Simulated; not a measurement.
# Mg3NaNi4Ge4, a composed functional: a self-consistent calculation at fixed positions

Program: an electronic-structure code (development build), plane waves with its own PAW datasets. The cell is a crystal's, with a point defect. It was generated, and needn't be a real material.

## Input

Lengths are in Å, energies in eV and positions fractional. Keys for the starting density, mixing and convergence are left out.

```yaml
crystal:
  lattice:
    - [6.624513, 0.022147, -0.021355]
    - [0.013929, 4.153541, 0.005764]
    - [-0.0229, 0.009828, 7.086967]
  atoms:
    - { symbol: Mg, position: [0.009936, 0.218253, 0.670113] }
    - { symbol: Mg, position: [0.51706, 0.760121, 0.198469] }
    - { symbol: Na, position: [0.517117, 0.250127, 0.819908] }
    - { symbol: Mg, position: [0.000477, 0.716043, 0.269495] }
    - { symbol: Ni, position: [0.349513, 0.216034, 0.424631] }
    - { symbol: Ni, position: [0.16549, 0.770096, 0.955594] }
    - { symbol: Ni, position: [0.825027, 0.241937, 0.070291] }
    - { symbol: Ni, position: [0.616402, 0.762989, 0.545859] }
    - { symbol: Ge, position: [0.19623, 0.20528, 0.117527] }
    - { symbol: Ge, position: [0.289523, 0.742835, 0.595258] }
    - { symbol: Ge, position: [0.718396, 0.318514, 0.389609] }
    - { symbol: Ge, position: [0.787733, 0.756011, 0.878197] }
kpoints:
  mp_grid: { grid: [3, 4, 3], shift: [0.5, 0.0, 0.0] }
magnetization:
  spin_polarized: false
scf:
  occupations: { method: fermi_dirac, width: 0.0108 }
  lower_state_search: "off"
hamiltonian:
  pseudopotentials: { kind: paw }
  xc: { exchange: pbe, correlation: lyp }
basis:
  ecutwfc: 420
```

## Result

- Free energy: -47803.6335 eV per cell, -3983.6361 eV per atom (its zero depends on the PAW datasets)
- Energy extrapolated to zero smearing: -47803.6320 eV per cell
- Valence electrons: 167
- k-points at the start of the run: 19
- Spin: not polarised

Electrons near each atom are the smooth valence density's integral over a sphere (radii in Å: Mg 1.40, Na 1.40, Ni 1.38, Ge 1.40). The spheres may overlap, only waves up to 11 Å⁻¹ are summed, and the values aren't ionic charges.

| Atom | Electrons |
|---|---|
| Mg 1 | 8.85 |
| Mg 2 | 9.03 |
| Na 3 | 8.48 |
| Mg 4 | 9.13 |
| Ni 5 | 17.76 |
| Ni 6 | 17.80 |
| Ni 7 | 17.77 |
| Ni 8 | 17.90 |
| Ge 9 | 13.31 |
| Ge 10 | 13.19 |
| Ge 11 | 13.25 |
| Ge 12 | 13.03 |

Long-wave Fourier components of the smooth valence density, as its integral over the cell times exp(-iG·r), in electrons:

| h k l | d, Å | Re | Im |
|---|---|---|---|
| 0 0 1 | 7.087 | -0.49 | -8.45 |
| 1 0 0 | 6.624 | -3.82 | -0.16 |
| 1 0 -1 | 4.855 | 32.5 | 3.36 |
| 1 0 1 | 4.824 | 32.2 | 1.50 |
| 0 1 0 | 4.154 | 6.02 | 2.21 |
| 0 1 1 | 3.588 | -15.4 | 2.81 |
| 0 1 -1 | 3.579 | 24.3 | -2.10 |
| 0 0 2 | 3.543 | 27.7 | -2.78 |
| 1 1 0 | 3.530 | 3.56 | -12.8 |
| 1 -1 0 | 3.508 | -3.52 | -5.11 |
| 2 0 0 | 3.312 | -25.2 | -6.46 |
| 1 1 -1 | 3.161 | 20.6 | 5.32 |
| 1 1 1 | 3.158 | 11.9 | 12.1 |
| 1 -1 -1 | 3.151 | -4.13 | -7.72 |

This state isn't known to be the ground state.
